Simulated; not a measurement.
# Zr2Pd2S2, PBE: a self-consistent calculation at fixed positions

Program: an electronic-structure code (development build), plane waves with its own PAW datasets. The cell is a known structure type with other elements put in, then strained and with its atoms displaced. It was generated, and needn't be a real material.

## Input

Lengths are in Å, energies in eV and positions fractional. Keys for the starting density, mixing and convergence are left out.

```yaml
crystal:
  lattice:
    - [2.932917, 3.516757, -0.049804]
    - [2.600322, -3.249664, -0.009129]
    - [0.060953, 0.033784, -5.573598]
  atoms:
    - { symbol: Zr, position: [0.355168, 0.605231, 0.769767] }
    - { symbol: Zr, position: [0.63774, 0.37561, 0.247229] }
    - { symbol: Pd, position: [0.007058, 0.011338, 0.985589] }
    - { symbol: Pd, position: [0.023299, 0.021622, 0.505815] }
    - { symbol: S, position: [0.738423, 0.215165, 0.733988] }
    - { symbol: S, position: [0.233649, 0.824302, 0.267312] }
kpoints:
  mp_grid: { grid: [4, 5, 3], shift: [0.5, 0.5, 0.5] }
magnetization:
  spin_polarized: false
scf:
  occupations: { method: fermi_dirac }
  lower_state_search: "off"
hamiltonian:
  pseudopotentials: { kind: paw }
  xc: pbe
basis:
  ecutwfc: 420
```

## Result

- Free energy: -24119.2723 eV per cell, -4019.8787 eV per atom (its zero depends on the PAW datasets)
- Energy extrapolated to zero smearing: -24119.2232 eV per cell
- Valence electrons: 72
- k-points at the start of the run: 30
- Spin: not polarised

Electrons near each atom are the smooth valence density's integral over a sphere (radii in Å: Zr 1.40, Pd 1.40, S 1.32). The spheres may overlap, only waves up to 11 Å⁻¹ are summed, and the values aren't ionic charges.

| Atom | Electrons |
|---|---|
| Zr 1 | 9.97 |
| Zr 2 | 9.92 |
| Pd 3 | 17.91 |
| Pd 4 | 18.29 |
| S 5 | 5.98 |
| S 6 | 6.40 |

Long-wave Fourier components of the smooth valence density, as its integral over the cell times exp(-iG·r), in electrons:

| h k l | d, Å | Re | Im |
|---|---|---|---|
| 0 0 1 | 5.572 | 0.32 | 1.93 |
| 1 0 0 | 4.486 | 18.5 | -3.05 |
| 0 1 0 | 4.078 | 18.7 | -3.95 |
| 1 0 1 | 3.536 | 3.83 | 2.11 |
| 1 0 -1 | 3.454 | -4.84 | -0.57 |
| 1 -1 0 | 3.371 | 19.3 | -1.01 |
| 0 1 1 | 3.305 | -3.73 | 1.60 |
| 0 1 -1 | 3.277 | 1.93 | 0.84 |
| 1 -1 1 | 2.898 | -12.2 | 2.66 |
| 1 -1 -1 | 2.871 | 13.0 | -0.38 |
| 0 0 2 | 2.786 | 6.74 | 2.35 |
| 1 1 0 | 2.756 | 35.7 | -3.53 |
| 1 1 1 | 2.491 | -1.87 | 2.85 |
| 1 1 -1 | 2.450 | 2.91 | 0.62 |

This state isn't known to be the ground state.
